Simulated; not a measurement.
# Ca2C2O6, a composed functional: a self-consistent calculation at fixed positions

Program: an electronic-structure code (development build), plane waves with its own PAW datasets. The cell is strained, with displaced atoms. It was generated, and needn't be a real material.

## Input

Lengths are in Å, energies in eV and positions fractional. Keys for the starting density, mixing and convergence are left out.

```yaml
crystal:
  lattice:
    - [4.853858, -0.022192, -0.03632]
    - [-2.446148, 4.242953, 0.038546]
    - [-0.028577, -2.79441, 5.527832]
  atoms:
    - { symbol: Ca, position: [0.009477, 0.007122, 0.995006] }
    - { symbol: Ca, position: [0.492105, 0.991855, 0.493205] }
    - { symbol: C, position: [0.250682, 0.498741, 0.755497] }
    - { symbol: C, position: [0.747623, 0.491746, 0.257325] }
    - { symbol: O, position: [0.518595, 0.508616, 0.751818] }
    - { symbol: O, position: [0.249474, 0.761366, 0.7488] }
    - { symbol: O, position: [0.993205, 0.240484, 0.740716] }
    - { symbol: O, position: [0.492367, 0.485308, 0.245596] }
    - { symbol: O, position: [0.746532, 0.240529, 0.249964] }
    - { symbol: O, position: [0.027815, 0.762578, 0.253379] }
kpoints:
  mp_grid: { grid: [5, 5, 3], shift: [0.0, 0.0, 0.5] }
magnetization:
  spin_polarized: false
scf:
  occupations: { method: fermi_dirac }
  lower_state_search: "off"
hamiltonian:
  pseudopotentials: { kind: paw }
  xc: { exchange: r2scan, correlation: pbe }
basis:
  ecutwfc: 500
```

## Result

- Free energy: -7566.6111 eV per cell, -756.6611 eV per atom (its zero depends on the PAW datasets)
- Energy extrapolated to zero smearing: -7566.6111 eV per cell
- Valence electrons: 64
- k-points at the start of the run: 38
- Spin: not polarised

Electrons near each atom are the smooth valence density's integral over a sphere (radii in Å: Ca 1.40, C 1.06, O 0.95). The spheres may overlap, only waves up to 11 Å⁻¹ are summed, and the values aren't ionic charges.

| Atom | Electrons |
|---|---|
| Ca 1 | 8.63 |
| Ca 2 | 8.66 |
| C 3 | 6.21 |
| C 4 | 6.33 |
| O 5 | 6.05 |
| O 6 | 6.03 |
| O 7 | 6.15 |
| O 8 | 6.14 |
| O 9 | 6.16 |
| O 10 | 5.98 |

Long-wave Fourier components of the smooth valence density, as the integral over the cell of the density times exp(-iG·r), in electrons:

| h k l | d, Å | Re | Im |
|---|---|---|---|
| 0 0 1 | 5.541 | -0.31 | -0.09 |
| 1 -1 0 | 4.114 | -0.49 | -0.87 |
| 0 1 -1 | 4.091 | 0.66 | -0.36 |
| 1 0 0 | 4.059 | -0.18 | -1.11 |
| 0 1 0 | 3.786 | -0.30 | -0.27 |
| 1 0 -1 | 3.756 | -0.40 | -0.90 |
| 1 -1 1 | 3.741 | -0.78 | 1.06 |
| 1 -1 -1 | 2.990 | 23.8 | -1.15 |
| 0 1 -2 | 2.951 | 23.3 | -0.35 |
| 1 0 1 | 2.940 | 21.6 | 0.47 |
| 0 0 2 | 2.770 | -19.0 | 0.56 |
| 0 1 1 | 2.626 | -0.86 | -0.45 |
| 1 0 -2 | 2.616 | 0.21 | -0.01 |
| 1 -1 2 | 2.591 | 1.06 | 0.30 |

This state isn't known to be the ground state.
